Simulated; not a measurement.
# La4Sb4Au4, r2SCAN: a self-consistent calculation at fixed positions

Program: an electronic-structure code (development build), plane waves with its own PAW datasets. The cell is strained, with displaced atoms. It was generated, and needn't be a real material.

## Input

Lengths are in Å, energies in eV and positions fractional. Keys for the starting density, mixing and convergence are left out.

```yaml
crystal:
  lattice:
    - [2.278698, 4.18931, -0.039489]
    - [-2.270749, 4.184715, -0.046965]
    - [0.027129, -0.181126, 16.65253]
  atoms:
    - { symbol: La, position: [0.011536, 0.987226, 0.987346] }
    - { symbol: La, position: [0.987415, 0.044709, 0.503537] }
    - { symbol: Sb, position: [0.399331, 0.216921, 0.123576] }
    - { symbol: Sb, position: [0.719722, 0.596849, 0.605444] }
    - { symbol: Sb, position: [0.387945, 0.277952, 0.383293] }
    - { symbol: Sb, position: [0.748954, 0.622918, 0.876837] }
    - { symbol: Au, position: [0.385417, 0.283009, 0.672336] }
    - { symbol: Au, position: [0.67118, 0.637777, 0.151406] }
    - { symbol: Au, position: [0.38381, 0.266415, 0.820574] }
    - { symbol: Au, position: [0.639684, 0.720571, 0.346] }
    - { symbol: La, position: [0.942319, 0.993743, 0.238633] }
    - { symbol: La, position: [0.003978, 0.038269, 0.747104] }
kpoints:
  mp_grid: { grid: [5, 5, 1], shift: [0.0, 0.5, 0.5] }
magnetization:
  spin_polarized: false
scf:
  occupations: { method: fermi_dirac }
  lower_state_search: "off"
hamiltonian:
  pseudopotentials: { kind: paw }
  xc: r2scan
basis:
  ecutwfc: 500
```

## Result

- Free energy: -103717.9051 eV per cell, -8643.1588 eV per atom (its zero depends on the PAW datasets)
- Energy extrapolated to zero smearing: -103717.8607 eV per cell
- Valence electrons: 180
- k-points at the start of the run: 13
- Spin: not polarised

Electrons near each atom are the smooth valence density's integral over a sphere (radii in Å: La 1.40, Sb 1.40, Au 1.40). The spheres may overlap, only waves up to 11 Å⁻¹ are summed, and the values aren't ionic charges.

| Atom | Electrons |
|---|---|
| La 1 | 8.12 |
| La 2 | 8.23 |
| Sb 3 | 13.42 |
| Sb 4 | 13.31 |
| Sb 5 | 13.42 |
| Sb 6 | 13.31 |
| Au 7 | 18.10 |
| Au 8 | 18.11 |
| Au 9 | 18.17 |
| Au 10 | 18.08 |
| La 11 | 8.27 |
| La 12 | 8.37 |

Long-wave Fourier components of the smooth valence density, as its integral over the cell times exp(-iG·r), in electrons:

| h k l | d, Å | Re | Im |
|---|---|---|---|
| 0 0 1 | 16.650 | -1.49 | 3.05 |
| 0 0 2 | 8.325 | -28.0 | -1.43 |
| 0 0 3 | 5.550 | -5.63 | -10.6 |
| 1 1 0 | 4.186 | -33.0 | -1.90 |
| 0 0 4 | 4.162 | -49.5 | -0.70 |
| 1 1 -1 | 4.080 | 13.2 | -0.76 |
| 1 1 1 | 4.040 | -16.1 | -0.25 |
| 1 0 0 | 4.001 | -33.6 | 14.9 |
| 0 1 0 | 3.994 | -9.77 | -13.3 |
| 1 0 -1 | 3.897 | -11.6 | -4.58 |
| 0 1 -1 | 3.895 | -21.6 | 6.72 |
| 1 0 1 | 3.884 | 18.3 | 5.93 |
| 0 1 1 | 3.872 | 25.1 | -3.13 |
| 1 1 -2 | 3.772 | 16.7 | -3.99 |

This state isn't known to be the ground state.
